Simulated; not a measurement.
# Ti2Ce2, PBE with spin-orbit coupling: a self-consistent calculation at fixed positions

Program: an electronic-structure code (development build), plane waves with its own PAW datasets. The cell is a known structure type with other elements put in, at an estimated volume. It was generated, and needn't be a real material.

## Input

Lengths are in Å, energies in eV and positions fractional. Keys for the starting density, mixing and convergence are left out.

```yaml
crystal:
  lattice:
    - [7.18712, 0.0, 0.0]
    - [0.0, 3.59356, 0.0]
    - [0.0, 0.0, 3.59356]
  atoms:
    - { symbol: Ti, position: [0.0, 0.0, 0.0] }
    - { symbol: Ce, position: [0.25, 0.5, 0.5], spin: 0.88, spin_axis: [0.0, 0.0, 1.0] }
    - { symbol: Ti, position: [0.5, 0.0, 0.0] }
    - { symbol: Ce, position: [0.75, 0.5, 0.5], spin: 0.88, spin_axis: [0.86603, 0.0, -0.5] }
kpoints:
  mp_grid: { grid: [3, 5, 5], shift: [0.5, 0.5, 0.5] }
magnetization:
  noncollinear: true
  spin_orbit: true
scf:
  occupations: { method: fermi_dirac }
hamiltonian:
  pseudopotentials: { kind: paw_fr }
  xc: pbe
basis:
  ecutwfc: 420
```

## Result

The moments were held by a constraint that the input above leaves out: spin_locking {"lock_directions": true}.

- Free energy: -18161.4912 eV per cell, -4540.3728 eV per atom (its zero depends on the PAW datasets)
- Energy extrapolated to zero smearing: -18161.2648 eV per cell
- Valence electrons: 48
- k-points at the start of the run: 24
- Spin: spinor wavefunctions, with every site's spin moment under 0.01 μB

Electrons near each atom are the smooth valence density's integral over a sphere (radii in Å: Ti 1.40, Ce 1.40). The spheres may overlap, only waves up to 11 Å⁻¹ are summed, and the values aren't ionic charges.

| Atom | Electrons |
|---|---|
| Ti 1 | 10.82 |
| Ce 2 | 9.53 |
| Ti 3 | 10.82 |
| Ce 4 | 9.53 |

Long-wave Fourier components of the smooth valence density, as its integral over the cell times exp(-iG·r), in electrons:

| h k l | d, Å | Re | Im |
|---|---|---|---|
| 0 0 1 | 3.594 | 4.63 | 0.00 |
| 0 1 0 | 3.594 | 4.63 | 0.00 |
| 2 0 0 | 3.594 | 4.64 | 0.00 |
| 0 1 1 | 2.541 | 19.0 | 0.00 |
| 0 1 -1 | 2.541 | 19.0 | 0.00 |
| 2 0 1 | 2.541 | 19.0 | 0.00 |
| 2 0 -1 | 2.541 | 19.0 | 0.00 |
| 2 1 0 | 2.541 | 19.0 | 0.00 |
| 2 -1 0 | 2.541 | 19.0 | 0.00 |
| 2 1 1 | 2.075 | 6.49 | 0.00 |
| 2 1 -1 | 2.075 | 6.49 | 0.00 |
| 2 -1 1 | 2.075 | 6.49 | 0.00 |
| 2 -1 -1 | 2.075 | 6.49 | 0.00 |
| 0 0 2 | 1.797 | 9.97 | 0.00 |

An open f shell has many self-consistent states, and a run often ends in a higher one.
